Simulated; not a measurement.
# CeAs, LDA with spin-orbit coupling: a self-consistent calculation at fixed positions

Program: an electronic-structure code (development build), plane waves with its own PAW datasets. The cell is a known structure type with other elements put in, then strained and with its atoms displaced. It was generated, and needn't be a real material.

## Input

Lengths are in Å, energies in eV and positions fractional. Keys for the starting density, mixing and convergence are left out.

```yaml
crystal:
  lattice:
    - [-0.039046, 3.058205, 3.089634]
    - [3.065987, -0.052624, 3.103212]
    - [3.046134, 3.05193, -0.032771]
  atoms:
    - { symbol: Ce, position: [0.007292, 0.999341, 0.997495], spin: 1, spin_axis: [-0.00898, 0.70345, 0.71068] }
    - { symbol: As, position: [0.493979, 0.495413, 0.502248] }
kpoints:
  mp_grid: { grid: [5, 5, 5], shift: [0.0, 0.5, 0.0] }
magnetization:
  noncollinear: true
  spin_orbit: true
scf:
  occupations: { method: cold, width: 0.0279 }
hamiltonian:
  pseudopotentials: { kind: paw_fr }
  xc: lda
basis:
  ecutwfc: 420
```

## Result

- Free energy: -11179.5024 eV per cell, -5589.7512 eV per atom (its zero depends on the PAW datasets)
- Energy extrapolated to zero smearing: -11179.5023 eV per cell
- Valence electrons: 27
- k-points at the start of the run: 125
- Spin: spinor wavefunctions
- Total spin moment of the cell: about (0.5, 0.5, 0.2) μB

Electrons near each atom are the smooth valence density's integral over a sphere (radii in Å: Ce 1.40, As 1.40). The spheres may overlap, only waves up to 11 Å⁻¹ are summed, and the values aren't ionic charges. The spin moments are the program's own, under a smooth weight round each atom that overlaps its neighbours', so an atom can show some of a neighbour's spin and they needn't add up to the total.

| Atom | Electrons | Spin moment (x, y, z), μB |
|---|---|---|
| Ce 1 | 9.23 | 0.42, 0.42, 0.19 |
| As 2 | 14.11 | -0.01, -0.01, -0.01 |

Long-wave Fourier components of the smooth valence density, as its integral over the cell times exp(-iG·r), in electrons:

| h k l | d, Å | Re | Im |
|---|---|---|---|
| 0 1 0 | 3.601 | -5.36 | -0.30 |
| 1 0 0 | 3.580 | -5.37 | -0.70 |
| 0 0 1 | 3.570 | -5.37 | 0.25 |
| 1 1 1 | 3.520 | -5.37 | -0.74 |
| 1 1 0 | 3.112 | 15.1 | 0.49 |
| 1 0 1 | 3.081 | 15.0 | 0.10 |
| 0 1 1 | 3.075 | 15.0 | 0.24 |
| 0 1 -1 | 2.206 | 10.1 | 0.31 |
| 1 -1 0 | 2.198 | 10.0 | -0.04 |
| 1 0 -1 | 2.195 | 10.0 | 0.27 |
| 1 2 1 | 2.180 | 9.90 | 0.58 |
| 2 1 1 | 2.173 | 9.84 | 0.54 |
| 1 1 2 | 2.156 | 9.75 | 0.27 |
| 1 2 0 | 1.881 | -5.44 | -0.68 |

This state isn't known to be the ground state. An open f shell has many self-consistent states, and a run often ends in a higher one.
